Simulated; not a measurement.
# CeCu5, a composed functional: a self-consistent calculation at fixed positions

Program: an electronic-structure code (development build), plane waves with its own PAW datasets. The cell is a known structure type with other elements put in, then strained and with its atoms displaced. It was generated, and needn't be a real material.

## Input

Lengths are in Å, energies in eV and positions fractional. Keys for the starting density, mixing and convergence are left out.

```yaml
crystal:
  lattice:
    - [-0.092459, 3.434523, 3.471412]
    - [3.344485, -0.035097, 3.41405]
    - [3.440198, 3.472873, -0.13081]
  atoms:
    - { symbol: Ce, position: [0.978866, 0.028413, 0.011452] }
    - { symbol: Cu, position: [0.23071, 0.252192, 0.257336] }
    - { symbol: Cu, position: [0.625634, 0.613189, 0.63853] }
    - { symbol: Cu, position: [0.143737, 0.637501, 0.645981] }
    - { symbol: Cu, position: [0.621898, 0.677502, 0.08322] }
    - { symbol: Cu, position: [0.624415, 0.121223, 0.61484] }
kpoints:
  mp_grid: { grid: [5, 5, 5], shift: [0.5, 0.5, 0.5] }
magnetization:
  spin_polarized: false
scf:
  occupations: { method: fermi_dirac }
  lower_state_search: "off"
hamiltonian:
  pseudopotentials: { kind: paw }
  xc: { exchange: { slater: 0.39, rpw86: 0.61 }, correlation: pbe }
basis:
  ecutwfc: 420
```

## Result

- Free energy: -39530.6489 eV per cell, -6588.4415 eV per atom (its zero depends on the PAW datasets)
- Energy extrapolated to zero smearing: -39530.5673 eV per cell
- Valence electrons: 107
- k-points at the start of the run: 63
- Spin: not polarised

Electrons near each atom are the smooth valence density's integral over a sphere (radii in Å: Ce 1.40, Cu 1.40). The spheres may overlap, only waves up to 11 Å⁻¹ are summed, and the values aren't ionic charges.

| Atom | Electrons |
|---|---|
| Ce 1 | 9.47 |
| Cu 2 | 18.45 |
| Cu 3 | 18.98 |
| Cu 4 | 18.89 |
| Cu 5 | 18.94 |
| Cu 6 | 18.95 |

Long-wave Fourier components of the smooth valence density, as the integral over the cell of the density times exp(-iG·r), in electrons:

| h k l | d, Å | Re | Im |
|---|---|---|---|
| 0 0 1 | 4.110 | -12.3 | 11.3 |
| 1 0 0 | 4.051 | -15.9 | 6.25 |
| 0 1 0 | 3.962 | -11.8 | 8.83 |
| 1 1 1 | 3.910 | -19.5 | -3.78 |
| 1 1 0 | 3.504 | -10.7 | -1.46 |
| 1 0 1 | 3.471 | -10.6 | -1.81 |
| 0 1 1 | 3.435 | -13.7 | -0.22 |
| 1 0 -1 | 2.522 | 16.5 | 6.15 |
| 0 1 -1 | 2.492 | 18.3 | 10.8 |
| 1 1 2 | 2.442 | 14.7 | -5.60 |
| 1 -1 0 | 2.441 | 14.9 | 6.86 |
| 2 1 1 | 2.440 | 16.9 | 9.14 |
| 1 2 1 | 2.389 | 13.6 | -12.3 |
| 1 1 -1 | 2.152 | 12.7 | -34.2 |

This state isn't known to be the ground state. Spin polarisation was switched off, and a magnetic state may lie much lower.
